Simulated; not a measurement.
# O6Te2, a composed functional: a self-consistent calculation at fixed positions

Program: an electronic-structure code (development build), plane waves with its own PAW datasets. The cell is strained, with displaced atoms. It was generated, and needn't be a real material.

## Input

Lengths are in Å, energies in eV and positions fractional. Keys for the starting density, mixing and convergence are left out.

```yaml
crystal:
  lattice:
    - [2.409677, -4.44408, -0.173997]
    - [0.073357, 2.737092, -4.086709]
    - [2.78035, 4.332072, 0.002556]
  atoms:
    - { symbol: O, position: [0.867374, 0.747611, 0.721912] }
    - { symbol: O, position: [0.254249, 0.362616, 0.768587] }
    - { symbol: O, position: [0.596764, 0.112587, 0.745264] }
    - { symbol: O, position: [0.106974, 0.236346, 0.255055] }
    - { symbol: O, position: [0.745262, 0.597345, 0.237214] }
    - { symbol: O, position: [0.385696, 0.876977, 0.255164] }
    - { symbol: Te, position: [0.008582, 0.012387, 0.999003] }
    - { symbol: Te, position: [0.510538, 0.482264, 0.509077] }
kpoints:
  mp_grid: { grid: [3, 3, 3], shift: [0, 0, 0] }
magnetization:
  spin_polarized: false
scf:
  occupations: { method: fermi_dirac }
hamiltonian:
  pseudopotentials: { kind: paw }
  xc:
    exchange: hjs_pbesol
    correlation: pbesol
    exx: { coeff: 0.335, omega: 0.229 }
basis:
  ecutwfc: 420
```

## Result

The hybrid ran on the mesh above. Its free energy and density were then corrected to a 4×4×4 mesh, by adding the change that a PBEsol run showed between the two meshes.

- Free energy: -17240.9911 eV per cell, -2155.1239 eV per atom (its zero depends on the PAW datasets)
- Valence electrons: 68
- k-points at the start of the run: 14
- Spin: not polarised

Electrons near each atom are the smooth valence density's integral over a sphere (radii in Å: O 0.95, Te 1.40). The spheres may overlap, only waves up to 11 Å⁻¹ are summed, and the values aren't ionic charges.

| Atom | Electrons |
|---|---|
| O 1 | 5.80 |
| O 2 | 5.83 |
| O 3 | 5.91 |
| O 4 | 5.82 |
| O 5 | 5.72 |
| O 6 | 5.80 |
| Te 7 | 15.00 |
| Te 8 | 15.31 |

Long-wave Fourier components of the smooth valence density, as its integral over the cell times exp(-iG·r), in electrons:

| h k l | d, Å | Re | Im |
|---|---|---|---|
| 0 0 1 | 4.258 | -0.37 | 0.60 |
| 1 0 0 | 4.241 | -0.90 | 0.30 |
| 0 1 0 | 4.140 | 0.41 | -2.78 |
| 1 -1 -1 | 4.049 | -0.33 | 0.98 |
| 1 0 -1 | 3.698 | 23.3 | -0.55 |
| 0 1 1 | 3.625 | 23.1 | -0.60 |
| 1 -1 0 | 3.516 | 24.0 | -2.42 |
| 1 1 0 | 2.608 | 4.14 | -2.18 |
| 1 0 1 | 2.596 | 13.1 | -2.75 |
| 0 1 -1 | 2.574 | 12.1 | -0.56 |
| 1 -1 -2 | 2.570 | 15.2 | 0.65 |
| 2 -1 -1 | 2.523 | 4.92 | -1.68 |
| 1 -2 -1 | 2.458 | 3.28 | -0.21 |
| 1 0 -2 | 2.231 | -1.95 | -0.15 |

This state isn't known to be the ground state.
